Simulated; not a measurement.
# Cl2Yb2O2, r2SCAN: a self-consistent calculation at fixed positions

Program: an electronic-structure code (development build), plane waves with its own PAW datasets. The cell is a known structure type with other elements put in, at an estimated volume. It was generated, and needn't be a real material.

## Input

Lengths are in Å, energies in eV and positions fractional. Keys for the starting density, mixing and convergence are left out.

```yaml
crystal:
  lattice:
    - [3.683793, 0.0, 0.0]
    - [0.0, 3.683793, 0.0]
    - [0.0, 0.0, 8.087467]
  atoms:
    - { symbol: Cl, position: [0.0, 0.5, 0.67] }
    - { symbol: Cl, position: [0.5, 0.0, 0.33] }
    - { symbol: Yb, position: [0.0, 0.5, 0.133] }
    - { symbol: Yb, position: [0.5, 0.0, 0.867] }
    - { symbol: O, position: [0.0, 0.0, 0.0] }
    - { symbol: O, position: [0.5, 0.5, 0.0] }
kpoints:
  mp_grid: { grid: [5, 5, 3], shift: [0.5, 0.5, 0.5] }
magnetization:
  spin_polarized: false
scf:
  occupations: { method: fermi_dirac, width: 0.0483 }
  lower_state_search: standard
hamiltonian:
  pseudopotentials: { kind: paw }
  xc: r2scan
basis:
  ecutwfc: 500
```

## Result

- Free energy: -30927.5185 eV per cell, -5154.5864 eV per atom (its zero depends on the PAW datasets)
- Energy extrapolated to zero smearing: -30927.4644 eV per cell
- Valence electrons: 74
- k-points at the start of the run: 12
- Spin: not polarised

Electrons near each atom are the smooth valence density's integral over a sphere (radii in Å: Cl 1.28, Yb 1.40, O 0.95). The spheres may overlap, only waves up to 11 Å⁻¹ are summed, and the values aren't ionic charges.

| Atom | Electrons |
|---|---|
| Cl 1 | 6.22 |
| Cl 2 | 6.22 |
| Yb 3 | 22.25 |
| Yb 4 | 22.25 |
| O 5 | 5.86 |
| O 6 | 5.86 |

Long-wave Fourier components of the smooth valence density, as the integral over the cell of the density times exp(-iG·r), in electrons:

| h k l | d, Å | Re | Im |
|---|---|---|---|
| 0 0 1 | 8.088 | 35.4 | 0.00 |
| 0 0 2 | 4.044 | 1.62 | 0.00 |
| 0 1 1 | 3.352 | 0.00 | 18.5 |
| 0 1 -1 | 3.352 | 0.00 | -18.5 |
| 1 0 1 | 3.352 | 0.00 | -18.5 |
| 1 0 -1 | 3.352 | 0.00 | 18.5 |
| 0 1 2 | 2.723 | 0.00 | 35.7 |
| 0 1 -2 | 2.723 | 0.00 | -35.7 |
| 1 0 2 | 2.723 | 0.00 | -35.7 |
| 1 0 -2 | 2.723 | 0.00 | 35.7 |
| 0 0 3 | 2.696 | -10.4 | 0.00 |
| 1 1 0 | 2.605 | -27.1 | 0.00 |
| 1 -1 0 | 2.605 | -27.1 | 0.00 |
| 1 1 1 | 2.479 | -9.02 | 0.00 |

This state isn't known to be the ground state.
